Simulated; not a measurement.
# YbRb2Se2Mg6, a composed functional: a self-consistent calculation at fixed positions

Program: an electronic-structure code (development build), plane waves with its own PAW datasets. The cell is disordered. It was generated, and needn't be a real material.

## Input

Lengths are in Å, energies in eV and positions fractional. Keys for the starting density, mixing and convergence are left out.

```yaml
crystal:
  lattice:
    - [6.294869, 0.432659, 0.38496]
    - [0.465172, 7.777197, -0.936215]
    - [-0.228203, -0.070868, 5.341426]
  atoms:
    - { symbol: Yb, position: [0.026998, 0.380902, 0.112495] }
    - { symbol: Rb, position: [0.788308, 0.877999, 0.746253] }
    - { symbol: Rb, position: [0.335505, 0.646944, 0.834922] }
    - { symbol: Se, position: [0.069707, 0.726464, 0.306428] }
    - { symbol: Se, position: [0.948758, 0.102384, 0.366838] }
    - { symbol: Mg, position: [0.271077, 0.967787, 0.57107] }
    - { symbol: Mg, position: [0.794402, 0.467614, 0.673704] }
    - { symbol: Mg, position: [0.604867, 0.620572, 0.311908] }
    - { symbol: Mg, position: [0.582411, 0.017769, 0.271684] }
    - { symbol: Mg, position: [0.607959, 0.267608, 0.983178] }
    - { symbol: Mg, position: [0.198575, 0.302429, 0.589779] }
kpoints:
  mp_grid: { grid: [3, 3, 4], shift: [0.0, 0.0, 0.0] }
magnetization:
  spin_polarized: false
scf:
  occupations: { method: fermi_dirac }
  lower_state_search: "off"
hamiltonian:
  pseudopotentials: { kind: paw }
  xc:
    exchange: { pbe: { weight: 1.0, kappa: 0.732, mu: 0.1924 } }
    correlation: lda
basis:
  ecutwfc: 420
```

## Result

- Free energy: -42997.9532 eV per cell, -3908.9048 eV per atom (its zero depends on the PAW datasets)
- Energy extrapolated to zero smearing: -42997.8715 eV per cell
- Valence electrons: 134
- k-points at the start of the run: 19
- Spin: not polarised

Electrons near each atom are the smooth valence density's integral over a sphere (radii in Å: Yb 1.40, Rb 1.40, Se 1.40, Mg 1.40). The spheres may overlap, only waves up to 11 Å⁻¹ are summed, and the values aren't ionic charges.

| Atom | Electrons |
|---|---|
| Yb 1 | 22.22 |
| Rb 2 | 7.63 |
| Rb 3 | 7.62 |
| Se 4 | 15.18 |
| Se 5 | 15.26 |
| Mg 6 | 9.15 |
| Mg 7 | 9.12 |
| Mg 8 | 9.00 |
| Mg 9 | 9.10 |
| Mg 10 | 9.01 |
| Mg 11 | 9.17 |

Long-wave Fourier components of the smooth valence density, as its integral over the cell times exp(-iG·r), in electrons:

| h k l | d, Å | Re | Im |
|---|---|---|---|
| 0 1 0 | 7.716 | -7.28 | -10.5 |
| 1 0 0 | 6.272 | 28.5 | 2.41 |
| 0 0 1 | 5.295 | -10.3 | -24.2 |
| 1 1 0 | 5.190 | -5.15 | -10.5 |
| 0 1 -1 | 4.677 | -20.3 | -8.27 |
| 1 -1 0 | 4.598 | -13.0 | 11.4 |
| 1 0 1 | 4.116 | -1.41 | -11.7 |
| 0 1 1 | 4.109 | -19.8 | -14.5 |
| 1 0 -1 | 3.980 | -7.49 | 24.9 |
| 0 2 0 | 3.858 | 0.33 | 6.28 |
| 1 1 -1 | 3.832 | -9.57 | 8.38 |
| 1 -1 1 | 3.672 | -7.76 | 18.3 |
| 1 1 1 | 3.592 | -1.92 | 10.1 |
| 1 2 0 | 3.483 | -2.03 | 27.0 |

This state isn't known to be the ground state.
